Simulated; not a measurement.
# Pt3Zr3Sn3, PBEsol: a self-consistent calculation at fixed positions

Program: an electronic-structure code (development build), plane waves with its own PAW datasets. The cell is a known structure type with other elements put in, at an estimated volume. It was generated, and needn't be a real material.

## Input

Lengths are in Å, energies in eV and positions fractional. Keys for the starting density, mixing and convergence are left out.

```yaml
crystal:
  lattice:
    - [7.137068, 0.0, 0.0]
    - [-3.568534, 6.180886, 0.0]
    - [0.0, 0.0, 3.815801]
  atoms:
    - { symbol: Pt, position: [0.3333, 0.6667, 0.0] }
    - { symbol: Pt, position: [0.6667, 0.3333, 0.0] }
    - { symbol: Zr, position: [0.605, 0.0, 0.5] }
    - { symbol: Zr, position: [0.395, 0.395, 0.5] }
    - { symbol: Zr, position: [0.0, 0.605, 0.5] }
    - { symbol: Pt, position: [0.0, 0.0, 0.5] }
    - { symbol: Sn, position: [0.265, 0.0, 0.0] }
    - { symbol: Sn, position: [0.735, 0.735, 0.0] }
    - { symbol: Sn, position: [0.0, 0.265, 0.0] }
kpoints:
  mp_grid: { grid: [3, 3, 5], shift: [0.0, 0.0, 0.5] }
magnetization:
  spin_polarized: false
scf:
  occupations: { method: methfessel_paxton, width: 0.0163 }
  lower_state_search: "off"
hamiltonian:
  pseudopotentials: { kind: paw }
  xc: pbesol
basis:
  ecutwfc: 420
```

## Result

- Free energy: -67394.0426 eV per cell, -7488.2270 eV per atom (its zero depends on the PAW datasets)
- Energy extrapolated to zero smearing: -67394.0426 eV per cell
- Valence electrons: 132
- k-points at the start of the run: 12
- Spin: not polarised

Electrons near each atom are the smooth valence density's integral over a sphere (radii in Å: Pt 1.40, Zr 1.40, Sn 1.40). The spheres may overlap, only waves up to 11 Å⁻¹ are summed, and the values aren't ionic charges.

| Atom | Electrons |
|---|---|
| Pt 1 | 17.25 |
| Pt 2 | 17.25 |
| Zr 3 | 10.03 |
| Zr 4 | 10.03 |
| Zr 5 | 10.03 |
| Pt 6 | 17.38 |
| Sn 7 | 12.61 |
| Sn 8 | 12.61 |
| Sn 9 | 12.61 |

Long-wave Fourier components of the smooth valence density, as the integral over the cell of the density times exp(-iG·r), in electrons:

| h k l | d, Å | Re | Im |
|---|---|---|---|
| 0 1 0 | 6.181 | 3.96 | 0.00 |
| 1 0 0 | 6.181 | 3.96 | 0.00 |
| 1 -1 0 | 6.181 | 3.95 | 0.00 |
| 0 0 1 | 3.816 | 19.8 | 0.00 |
| 1 1 0 | 3.568 | 17.3 | -4.82 |
| 1 -2 0 | 3.568 | 17.3 | -4.82 |
| 2 -1 0 | 3.568 | 17.3 | 4.82 |
| 0 1 1 | 3.247 | -12.4 | 0.00 |
| 0 1 -1 | 3.247 | -12.4 | 0.00 |
| 1 0 1 | 3.247 | -12.4 | 0.00 |
| 1 0 -1 | 3.247 | -12.4 | 0.00 |
| 1 -1 1 | 3.247 | -12.5 | 0.00 |
| 1 -1 -1 | 3.247 | -12.5 | 0.00 |
| 0 2 0 | 3.090 | 0.92 | 0.00 |

This state isn't known to be the ground state.
